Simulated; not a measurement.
# P3Ag3Ca3, r2SCAN with spin-orbit coupling: a self-consistent calculation at fixed positions

Program: an electronic-structure code (development build), plane waves with its own PAW datasets. The cell matches entry 7209300 of the Crystallography Open Database, at 1.026 times its volume per atom.

## Input

Lengths are in Å, energies in eV and positions fractional. Keys for the starting density, mixing and convergence are left out.

```yaml
crystal:
  lattice:
    - [7.104303, 0.0, 0.0]
    - [-3.552152, 6.152508, 0.0]
    - [0.0, 0.0, 4.209136]
  atoms:
    - { symbol: P, position: [0.3333, 0.6667, 0.0] }
    - { symbol: P, position: [0.6667, 0.3333, 0.0] }
    - { symbol: Ag, position: [0.2505, 0.0, 0.0] }
    - { symbol: Ag, position: [0.7495, 0.7495, 0.0] }
    - { symbol: Ag, position: [0.0, 0.2505, 0.0] }
    - { symbol: Ca, position: [0.5871, 0.0, 0.5] }
    - { symbol: Ca, position: [0.4129, 0.4129, 0.5] }
    - { symbol: Ca, position: [0.0, 0.5871, 0.5] }
    - { symbol: P, position: [0.0, 0.0, 0.5] }
kpoints:
  mp_grid: { grid: [3, 3, 4], shift: [0.0, 0.0, 0.5] }
magnetization:
  noncollinear: true
  spin_orbit: true
scf:
  occupations: { method: fermi_dirac }
hamiltonian:
  pseudopotentials: { kind: paw_fr }
  xc: r2scan
basis:
  ecutwfc: 500
```

## Result

- Free energy: -30536.7193 eV per cell, -3392.9688 eV per atom (its zero depends on the PAW datasets)
- Energy extrapolated to zero smearing: -30536.7191 eV per cell
- Valence electrons: 102
- k-points at the start of the run: 8
- Spin: spinor wavefunctions, with every site's spin moment under 0.01 μB

Electrons near each atom are the smooth valence density's integral over a sphere (radii in Å: P 1.39, Ag 1.40, Ca 1.40). The spheres may overlap, only waves up to 11 Å⁻¹ are summed, and the values aren't ionic charges.

| Atom | Electrons |
|---|---|
| P 1 | 4.52 |
| P 2 | 4.52 |
| Ag 3 | 18.09 |
| Ag 4 | 18.09 |
| Ag 5 | 18.09 |
| Ca 6 | 8.46 |
| Ca 7 | 8.46 |
| Ca 8 | 8.46 |
| P 9 | 4.48 |

Long-wave Fourier components of the smooth valence density, as its integral over the cell times exp(-iG·r), in electrons:

| h k l | d, Å | Re | Im |
|---|---|---|---|
| 1 0 0 | 6.152 | 11.0 | 0.00 |
| 0 1 0 | 6.152 | 11.0 | 0.00 |
| 1 -1 0 | 6.152 | 11.0 | 0.00 |
| 0 0 1 | 4.209 | 27.7 | 0.00 |
| 1 1 0 | 3.552 | -14.6 | -15.9 |
| 1 -2 0 | 3.552 | -14.6 | -15.9 |
| 2 -1 0 | 3.552 | -14.6 | 15.9 |
| 1 0 1 | 3.474 | 13.4 | 0.00 |
| 1 0 -1 | 3.474 | 13.4 | 0.00 |
| 0 1 1 | 3.474 | 13.4 | 0.00 |
| 0 1 -1 | 3.474 | 13.4 | 0.00 |
| 1 -1 1 | 3.474 | 13.4 | 0.00 |
| 1 -1 -1 | 3.474 | 13.4 | 0.00 |
| 2 0 0 | 3.076 | -2.04 | 0.00 |

This state isn't known to be the ground state.
